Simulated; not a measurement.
# B2O6Li2Cd2, r2SCAN: a self-consistent calculation at fixed positions

Program: an electronic-structure code (development build), plane waves with its own PAW datasets. The cell is strained, with displaced atoms. It was generated, and needn't be a real material.

## Input

Lengths are in Å, energies in eV and positions fractional. Keys for the starting density, mixing and convergence are left out.

```yaml
crystal:
  lattice:
    - [2.001864, 4.030332, 2.660928]
    - [6.196109, -0.017925, 0.000531]
    - [-0.034288, 0.129223, -5.320474]
  atoms:
    - { symbol: B, position: [0.196031, 0.729811, 0.931344] }
    - { symbol: B, position: [0.828682, 0.24233, 0.071126] }
    - { symbol: O, position: [0.37616, 0.810148, 0.869005] }
    - { symbol: O, position: [0.631097, 0.19703, 0.143327] }
    - { symbol: O, position: [0.267111, 0.68768, 0.215994] }
    - { symbol: O, position: [0.721681, 0.313035, 0.754363] }
    - { symbol: Li, position: [0.40951, 0.344748, 0.370128] }
    - { symbol: Li, position: [0.561211, 0.671883, 0.620741] }
    - { symbol: Cd, position: [0.165554, 0.240127, 0.731139] }
    - { symbol: Cd, position: [0.837696, 0.786292, 0.262553] }
    - { symbol: O, position: [0.074533, 0.310353, 0.319259] }
    - { symbol: O, position: [0.935742, 0.688338, 0.717683] }
kpoints:
  mp_grid: { grid: [5, 3, 4], shift: [0.0, 0.0, 0.5] }
magnetization:
  spin_polarized: false
scf:
  occupations: { method: fermi_dirac }
  lower_state_search: "off"
hamiltonian:
  pseudopotentials: { kind: paw }
  xc: r2scan
basis:
  ecutwfc: 500
```

## Result

- Free energy: -20680.1919 eV per cell, -1723.3493 eV per atom (its zero depends on the PAW datasets)
- Energy extrapolated to zero smearing: -20680.1919 eV per cell
- Valence electrons: 88
- k-points at the start of the run: 30
- Spin: not polarised

Electrons near each atom are the smooth valence density's integral over a sphere (radii in Å: B 1.15, O 0.95, Li 1.40, Cd 1.40). The spheres may overlap, only waves up to 11 Å⁻¹ are summed, and the values aren't ionic charges.

| Atom | Electrons |
|---|---|
| B 1 | 5.25 |
| B 2 | 4.35 |
| O 3 | 5.87 |
| O 4 | 5.87 |
| O 5 | 5.91 |
| O 6 | 5.79 |
| Li 7 | 4.31 |
| Li 8 | 3.90 |
| Cd 9 | 18.79 |
| Cd 10 | 18.65 |
| O 11 | 5.83 |
| O 12 | 5.87 |

Long-wave Fourier components of the smooth valence density, as its integral over the cell times exp(-iG·r), in electrons:

| h k l | d, Å | Re | Im |
|---|---|---|---|
| 0 1 0 | 5.583 | -2.38 | -0.37 |
| 0 0 1 | 4.513 | 1.81 | 0.10 |
| 1 0 -1 | 4.415 | -24.2 | 0.45 |
| 1 1 0 | 4.316 | -14.2 | 2.71 |
| 1 0 0 | 4.099 | 14.5 | -0.84 |
| 0 1 1 | 3.974 | 23.7 | 0.10 |
| 1 1 -1 | 3.974 | -13.7 | 2.87 |
| 0 1 -1 | 3.178 | -13.9 | 4.79 |
| 1 -1 -1 | 3.109 | -12.7 | 0.16 |
| 1 2 0 | 2.988 | -17.1 | 2.69 |
| 0 2 0 | 2.791 | -46.8 | 4.14 |
| 1 -1 0 | 2.779 | 9.81 | 2.13 |
| 1 2 -1 | 2.677 | 9.71 | -3.90 |
| 1 0 -2 | 2.660 | -20.7 | -1.93 |

This state isn't known to be the ground state.
